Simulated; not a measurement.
# Sb2Na6, PBE: a self-consistent calculation at fixed positions

Program: an electronic-structure code (development build), plane waves with its own PAW datasets. The cell is strained, with displaced atoms. It was generated, and needn't be a real material.

## Input

Lengths are in Å, energies in eV and positions fractional. Keys for the starting density, mixing and convergence are left out.

```yaml
crystal:
  lattice:
    - [5.102096, 0.213753, -0.04572]
    - [-2.365932, 4.523335, -0.063205]
    - [-0.081075, -0.176229, 8.993368]
  atoms:
    - { symbol: Sb, position: [0.261915, 0.594789, 0.237082] }
    - { symbol: Sb, position: [0.728435, 0.325269, 0.791419] }
    - { symbol: Na, position: [0.022613, 0.030266, 0.241742] }
    - { symbol: Na, position: [0.027071, 0.014525, 0.738319] }
    - { symbol: Na, position: [0.282485, 0.678555, 0.616338] }
    - { symbol: Na, position: [0.747785, 0.388225, 0.097721] }
    - { symbol: Na, position: [0.384797, 0.639384, 0.905657] }
    - { symbol: Na, position: [0.676848, 0.313716, 0.420385] }
kpoints:
  mp_grid: { grid: [4, 4, 2], shift: [0.5, 0.0, 0.5] }
magnetization:
  spin_polarized: false
scf:
  occupations: { method: fermi_dirac }
  lower_state_search: "off"
hamiltonian:
  pseudopotentials: { kind: paw }
  xc: pbe
basis:
  ecutwfc: 420
```

## Result

- Free energy: -21889.1517 eV per cell, -2736.1440 eV per atom (its zero depends on the PAW datasets)
- Energy extrapolated to zero smearing: -21889.1514 eV per cell
- Valence electrons: 84
- k-points at the start of the run: 16
- Spin: not polarised

Electrons near each atom are the smooth valence density's integral over a sphere (radii in Å: Sb 1.40, Na 1.40). The spheres may overlap, only waves up to 11 Å⁻¹ are summed, and the values aren't ionic charges.

| Atom | Electrons |
|---|---|
| Sb 1 | 13.23 |
| Sb 2 | 13.23 |
| Na 3 | 8.43 |
| Na 4 | 8.39 |
| Na 5 | 8.29 |
| Na 6 | 8.47 |
| Na 7 | 8.35 |
| Na 8 | 8.26 |

Long-wave Fourier components of the smooth valence density, as its integral over the cell times exp(-iG·r), in electrons:

| h k l | d, Å | Re | Im |
|---|---|---|---|
| 0 0 1 | 8.988 | 4.83 | 0.98 |
| 1 0 0 | 4.618 | 1.78 | -0.51 |
| 0 1 0 | 4.616 | -17.3 | -5.32 |
| 0 0 2 | 4.494 | -26.6 | 0.82 |
| 1 -1 0 | 4.311 | -16.1 | 3.77 |
| 0 1 -1 | 4.169 | -7.48 | -4.55 |
| 1 0 -1 | 4.163 | 5.51 | 6.70 |
| 1 0 1 | 4.054 | -7.82 | 0.35 |
| 0 1 1 | 4.046 | -4.33 | 3.98 |
| 1 -1 1 | 3.893 | 4.99 | -0.07 |
| 1 -1 -1 | 3.881 | -1.64 | 4.47 |
| 0 1 -2 | 3.281 | -14.4 | 2.76 |
| 1 0 -2 | 3.275 | -7.79 | 14.6 |
| 1 0 2 | 3.169 | -22.9 | -1.59 |

This state isn't known to be the ground state.
